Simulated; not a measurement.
# Al16N15, r2SCAN: a self-consistent calculation at fixed positions

Program: an electronic-structure code (development build), plane waves with its own PAW datasets. The cell is a crystal's, with a point defect. It was generated, and needn't be a real material.

## Input

Lengths are in Å, energies in eV and positions fractional. Keys for the starting density, mixing and convergence are left out.

```yaml
crystal:
  lattice:
    - [6.19404241, 0.0, 0.0]
    - [-3.0970212, 5.36419808, 0.0]
    - [0.0, 0.0, 10.00337849]
  atoms:
    - { symbol: Al, position: [0.166666667, 0.833333333, 0.0] }
    - { symbol: Al, position: [0.166666667, 0.833333333, 0.5] }
    - { symbol: Al, position: [0.172300915, 0.336150457, 0.001022616], spin: 0.25 }
    - { symbol: Al, position: [0.166666667, 0.333333333, 0.5] }
    - { symbol: Al, position: [0.663849543, 0.827699085, 0.001022616], spin: 0.25 }
    - { symbol: Al, position: [0.666666667, 0.833333333, 0.5] }
    - { symbol: Al, position: [0.663849543, 0.336150457, 0.001022616], spin: 0.25 }
    - { symbol: Al, position: [0.666666667, 0.333333333, 0.5] }
    - { symbol: Al, position: [0.333333333, 0.666666667, 0.25] }
    - { symbol: Al, position: [0.333333333, 0.666666667, 0.75] }
    - { symbol: Al, position: [0.333333333, 0.166666667, 0.25] }
    - { symbol: Al, position: [0.333333333, 0.166666667, 0.75] }
    - { symbol: Al, position: [0.833333333, 0.666666667, 0.25] }
    - { symbol: Al, position: [0.833333333, 0.666666667, 0.75] }
    - { symbol: Al, position: [0.833333333, 0.166666667, 0.25] }
    - { symbol: Al, position: [0.833333333, 0.166666667, 0.746810328], spin: 0.25 }
    - { symbol: "N", position: [0.166666667, 0.833333333, 0.1895] }
    - { symbol: "N", position: [0.166666667, 0.833333333, 0.6895] }
    - { symbol: "N", position: [0.166666667, 0.333333333, 0.1895] }
    - { symbol: "N", position: [0.166666667, 0.333333333, 0.6895] }
    - { symbol: "N", position: [0.666666667, 0.833333333, 0.1895] }
    - { symbol: "N", position: [0.666666667, 0.833333333, 0.6895] }
    - { symbol: "N", position: [0.666666667, 0.333333333, 0.1895] }
    - { symbol: "N", position: [0.666666667, 0.333333333, 0.6895] }
    - { symbol: "N", position: [0.333333333, 0.666666667, 0.4395] }
    - { symbol: "N", position: [0.333333333, 0.666666667, 0.9395] }
    - { symbol: "N", position: [0.333333333, 0.166666667, 0.4395] }
    - { symbol: "N", position: [0.333333333, 0.166666667, 0.9395] }
    - { symbol: "N", position: [0.833333333, 0.666666667, 0.4395] }
    - { symbol: "N", position: [0.833333333, 0.666666667, 0.9395] }
    - { symbol: "N", position: [0.833333333, 0.166666667, 0.4395] }
kpoints:
  mp_grid: { grid: [4, 4, 2], shift: [0.0, 0.0, 0.5] }
magnetization:
  spin_polarized: true
scf:
  occupations: { method: gaussian, width: 0.0487 }
hamiltonian:
  pseudopotentials: { kind: paw }
  xc: r2scan
basis:
  ecutwfc: 500
total_charge: 2
```

## Result

- Free energy: -14481.7159 eV per cell, -467.1521 eV per atom (its zero depends on the PAW datasets)
- Energy extrapolated to zero smearing: -14481.7102 eV per cell
- Valence electrons: 121
- k-points at the start of the run: 5
- Spin: collinear
- Total spin moment of the cell: about 0.9 μB

Electrons near each atom are the smooth valence density's integral over a sphere (radii in Å: Al 1.40, N 1.02). The spheres may overlap, only waves up to 11 Å⁻¹ are summed, and the values aren't ionic charges. The spin moments are the program's own, from other spheres that don't overlap.

| Atom | Electrons | Spin moment, μB |
|---|---|---|
| Al 1 | 3.41 | 0.00 |
| Al 2 | 3.39 | 0.00 |
| Al 3 | 2.99 | 0.01 |
| Al 4 | 3.39 | 0.00 |
| Al 5 | 2.99 | 0.01 |
| Al 6 | 3.39 | 0.00 |
| Al 7 | 2.99 | 0.01 |
| Al 8 | 3.39 | 0.00 |
| Al 9 | 3.40 | 0.00 |
| Al 10 | 3.41 | 0.00 |
| Al 11 | 3.40 | 0.00 |
| Al 12 | 3.41 | 0.00 |
| Al 13 | 3.40 | 0.00 |
| Al 14 | 3.41 | 0.00 |
| Al 15 | 3.40 | 0.00 |
| Al 16 | 3.02 | 0.01 |
| N 17 | 5.19 | 0.02 |
| N 18 | 5.19 | 0.02 |
| N 19 | 5.18 | 0.03 |
| N 20 | 5.18 | 0.03 |
| N 21 | 5.18 | 0.03 |
| N 22 | 5.18 | 0.03 |
| N 23 | 5.18 | 0.03 |
| N 24 | 5.18 | 0.03 |
| N 25 | 5.18 | 0.05 |
| N 26 | 5.19 | 0.02 |
| N 27 | 5.18 | 0.05 |
| N 28 | 5.19 | 0.02 |
| N 29 | 5.18 | 0.05 |
| N 30 | 5.19 | 0.02 |
| N 31 | 5.18 | 0.04 |

Long-wave Fourier components of the smooth valence density, as its integral over the cell times exp(-iG·r), in electrons:

| h k l | d, Å | Re | Im |
|---|---|---|---|
| 0 0 1 | 10.003 | -4.74 | -1.93 |
| 0 1 0 | 5.364 | -2.40 | 4.18 |
| 1 0 0 | 5.364 | -2.40 | -4.18 |
| 1 -1 0 | 5.364 | 2.40 | -4.18 |
| 0 0 2 | 5.002 | -3.44 | -3.37 |
| 0 1 1 | 4.727 | -3.71 | 2.90 |
| 0 1 -1 | 4.727 | -0.74 | 4.61 |
| 1 0 1 | 4.727 | -0.74 | -4.61 |
| 1 0 -1 | 4.727 | -3.71 | -2.90 |
| 1 -1 1 | 4.727 | 3.71 | -2.90 |
| 1 -1 -1 | 4.727 | 0.74 | -4.61 |
| 1 -1 2 | 3.658 | 4.05 | -1.11 |
| 1 -1 -2 | 3.658 | -0.90 | -4.06 |
| 0 1 2 | 3.658 | -4.05 | 1.11 |

This state isn't known to be the ground state.
